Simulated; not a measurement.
# SiOCH6, PBE: a self-consistent calculation at fixed positions

Program: an electronic-structure code (development build), plane waves with its own PAW datasets. The system is an isolated atom, molecule or cluster in a periodic box.

## Input

Lengths are in Å, energies in eV and positions fractional. Keys for the starting density, mixing and convergence are left out.

```yaml
crystal:
  lattice:
    - [9.242088, 0.0, 0.0]
    - [0.0, 9.483266, 0.0]
    - [0.0, 0.0, 11.390817]
  atoms:
    - { symbol: Si, position: [0.509210671, 0.491607649, 0.388757464] }
    - { symbol: O, position: [0.475543277, 0.411934858, 0.524482609] }
    - { symbol: C, position: [0.504893352, 0.536886238, 0.603126941] }
    - { symbol: H, position: [0.615765099, 0.596603878, 0.383272977] }
    - { symbol: H, position: [0.381296168, 0.541257066, 0.328497487] }
    - { symbol: H, position: [0.565681745, 0.371599055, 0.309369619] }
    - { symbol: H, position: [0.478212071, 0.49725376, 0.690630381] }
    - { symbol: H, position: [0.430643195, 0.628400945, 0.590890064] }
    - { symbol: H, position: [0.618703832, 0.575495953, 0.588016591] }
kpoints:
  mp_grid: { grid: [1, 1, 1], shift: [0.0, 0.0, 0.0] }
magnetization:
  spin_polarized: false
scf:
  occupations: { method: fixed }
  lower_state_search: "off"
hamiltonian:
  pseudopotentials: { kind: paw }
  xc: pbe
basis:
  ecutwfc: 420
```

## Result

- Free energy: -1549.2634 eV per cell, -172.1404 eV per atom (its zero depends on the PAW datasets)
- Valence electrons: 20
- k-points at the start of the run: 1
- Spin: not polarised

Electrons near each atom are the smooth valence density's integral over a sphere (radii in Å: Si 1.40, O 0.95, C 1.06, H 0.66). The spheres may overlap, only waves up to 11 Å⁻¹ are summed, and the values aren't ionic charges.

| Atom | Electrons |
|---|---|
| Si 1 | 4.46 |
| O 2 | 5.77 |
| C 3 | 4.52 |
| H 4 | 0.78 |
| H 5 | 0.75 |
| H 6 | 0.70 |
| H 7 | 0.87 |
| H 8 | 0.85 |
| H 9 | 0.84 |

Long-wave Fourier components of the smooth valence density, as its integral over the cell times exp(-iG·r), in electrons:

| h k l | d, Å | Re | Im |
|---|---|---|---|
| 0 0 1 | 11.391 | -15.2 | 0.34 |
| 0 1 0 | 9.483 | -16.9 | -1.36 |
| 1 0 0 | 9.242 | -17.8 | -0.11 |
| 0 1 1 | 7.288 | 12.1 | 0.88 |
| 0 1 -1 | 7.288 | 13.6 | 1.90 |
| 1 0 1 | 7.177 | 14.0 | -0.56 |
| 1 0 -1 | 7.177 | 13.2 | 0.98 |
| 1 1 0 | 6.619 | 14.6 | 1.73 |
| 1 -1 0 | 6.619 | 15.4 | -1.40 |
| 1 1 1 | 5.723 | -10.4 | -1.12 |
| 1 1 -1 | 5.723 | -11.5 | -2.31 |
| 1 -1 1 | 5.723 | -13.0 | 2.50 |
| 1 -1 -1 | 5.723 | -11.2 | 0.24 |
| 0 0 2 | 5.695 | 5.71 | -2.17 |

This state isn't known to be the ground state.
